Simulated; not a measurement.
# ScH4O, PBE: a self-consistent calculation at fixed positions

Program: an electronic-structure code (development build), plane waves with its own PAW datasets. The system is an isolated atom, molecule or cluster in a periodic box.

## Input

Lengths are in Å, energies in eV and positions fractional. Keys for the starting density, mixing and convergence are left out.

```yaml
crystal:
  lattice:
    - [13.82187, 0.0, 0.0]
    - [0.0, 13.82187, 0.0]
    - [0.0, 0.0, 13.82187]
  atoms:
    - { symbol: Sc, position: [0.5, 0.5, 0.5], spin: 1.0 }
    - { symbol: H, position: [0.645928924, 0.5, 0.5] }
    - { symbol: H, position: [0.427035538, 0.626378155, 0.5] }
    - { symbol: O, position: [0.416749835, 0.355806485, 0.5] }
    - { symbol: H, position: [0.395696245, 0.319340597, 0.556142908] }
    - { symbol: H, position: [0.395696245, 0.319340597, 0.443857092] }
kpoints:
  mp_grid: { grid: [1, 1, 1], shift: [0.0, 0.0, 0.0] }
magnetization:
  spin_polarized: true
scf:
  occupations: { method: fermi_dirac, width: 0.0251 }
hamiltonian:
  pseudopotentials: { kind: paw }
  xc: pbe
basis:
  ecutwfc: 420
```

## Result

- Free energy: -2764.3143 eV per cell, -460.7191 eV per atom (its zero depends on the PAW datasets)
- Energy extrapolated to zero smearing: -2764.3143 eV per cell
- Valence electrons: 21
- k-points at the start of the run: 1
- Spin: collinear
- Total spin moment of the cell: about 1.0 μB

Electrons near each atom are the smooth valence density's integral over a sphere (radii in Å: Sc 1.40, H 0.66, O 0.95). The spheres may overlap, only waves up to 11 Å⁻¹ are summed, and the values aren't ionic charges. The spin moments are the program's own, from other spheres that don't overlap.

| Atom | Electrons | Spin moment, μB |
|---|---|---|
| Sc 1 | 9.36 | 0.36 |
| H 2 | 0.61 | 0.00 |
| H 3 | 0.61 | 0.00 |
| O 4 | 5.99 | 0.00 |
| H 5 | 1.03 | 0.00 |
| H 6 | 1.03 | 0.00 |

Long-wave Fourier components of the smooth valence density, as its integral over the cell times exp(-iG·r), in electrons:

| h k l | d, Å | Re | Im |
|---|---|---|---|
| 0 0 1 | 13.822 | -20.3 | 0.00 |
| 0 1 0 | 13.822 | -16.9 | -5.27 |
| 1 0 0 | 13.822 | -18.7 | -3.52 |
| 0 1 1 | 9.774 | 16.3 | 5.11 |
| 0 1 -1 | 9.774 | 16.3 | 5.11 |
| 1 0 1 | 9.774 | 18.1 | 3.41 |
| 1 0 -1 | 9.774 | 18.1 | 3.41 |
| 1 1 0 | 9.774 | 12.4 | 6.02 |
| 1 -1 0 | 9.774 | 17.9 | -2.73 |
| 1 1 1 | 7.980 | -12.1 | -5.85 |
| 1 1 -1 | 7.980 | -12.1 | -5.85 |
| 1 -1 1 | 7.980 | -17.4 | 2.65 |
| 1 -1 -1 | 7.980 | -17.4 | 2.65 |
| 0 0 2 | 6.911 | 18.6 | 0.00 |

This state isn't known to be the ground state.
